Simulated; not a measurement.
# Pr4Au4, PBE: a self-consistent calculation at fixed positions

Program: an electronic-structure code (development build), plane waves with its own PAW datasets. The cell is disordered. It was generated, and needn't be a real material.

## Input

Lengths are in Å, energies in eV and positions fractional. Keys for the starting density, mixing and convergence are left out.

```yaml
crystal:
  lattice:
    - [5.33555, -0.967245, 0.127343]
    - [0.021018, 5.776118, -1.01118]
    - [0.577916, -0.511212, 6.585027]
  atoms:
    - { symbol: Pr, position: [0.063923, 0.303801, 0.492095] }
    - { symbol: Pr, position: [0.978496, 0.237541, 0.004067] }
    - { symbol: Pr, position: [0.513622, 0.214114, 0.73659] }
    - { symbol: Pr, position: [0.215372, 0.74446, 0.889155] }
    - { symbol: Au, position: [0.579598, 0.298416, 0.324924] }
    - { symbol: Au, position: [0.274747, 0.828184, 0.415056] }
    - { symbol: Au, position: [0.841776, 0.827124, 0.612681] }
    - { symbol: Au, position: [0.556598, 0.602316, 0.121358] }
kpoints:
  mp_grid: { grid: [4, 3, 3], shift: [0.5, 0.5, 0.0] }
magnetization:
  spin_polarized: false
scf:
  occupations: { method: gaussian, width: 0.2706 }
  lower_state_search: "off"
hamiltonian:
  pseudopotentials: { kind: paw }
  xc: pbe
basis:
  ecutwfc: 420
```

## Result

- Free energy: -80334.7759 eV per cell, -10041.8470 eV per atom (its zero depends on the PAW datasets)
- Energy extrapolated to zero smearing: -80333.9371 eV per cell
- Valence electrons: 128
- k-points at the start of the run: 18
- Spin: not polarised

Electrons near each atom are the smooth valence density's integral over a sphere (radii in Å: Pr 1.40, Au 1.40). The spheres may overlap, only waves up to 11 Å⁻¹ are summed, and the values aren't ionic charges.

| Atom | Electrons |
|---|---|
| Pr 1 | 10.60 |
| Pr 2 | 10.62 |
| Pr 3 | 10.65 |
| Pr 4 | 10.53 |
| Au 5 | 18.03 |
| Au 6 | 17.98 |
| Au 7 | 17.89 |
| Au 8 | 17.99 |

Long-wave Fourier components of the smooth valence density, as its integral over the cell times exp(-iG·r), in electrons:

| h k l | d, Å | Re | Im |
|---|---|---|---|
| 0 0 1 | 6.403 | -15.7 | -7.90 |
| 0 1 0 | 5.617 | -3.30 | 4.15 |
| 1 0 0 | 5.321 | -12.1 | -0.03 |
| 0 1 -1 | 4.808 | -9.14 | -17.3 |
| 1 0 1 | 4.270 | -6.92 | 21.8 |
| 1 -1 0 | 4.193 | 1.64 | -9.39 |
| 1 -1 1 | 3.966 | 3.01 | 15.8 |
| 1 0 -1 | 3.934 | -4.19 | -17.7 |
| 0 1 1 | 3.809 | -20.0 | 11.9 |
| 1 1 0 | 3.600 | 23.6 | -1.73 |
| 1 1 -1 | 3.268 | 25.0 | 4.40 |
| 0 0 2 | 3.201 | 8.28 | 1.65 |
| 1 -1 -1 | 3.179 | 8.10 | 9.72 |
| 0 1 -2 | 3.106 | -8.90 | 3.78 |

This state isn't known to be the ground state.
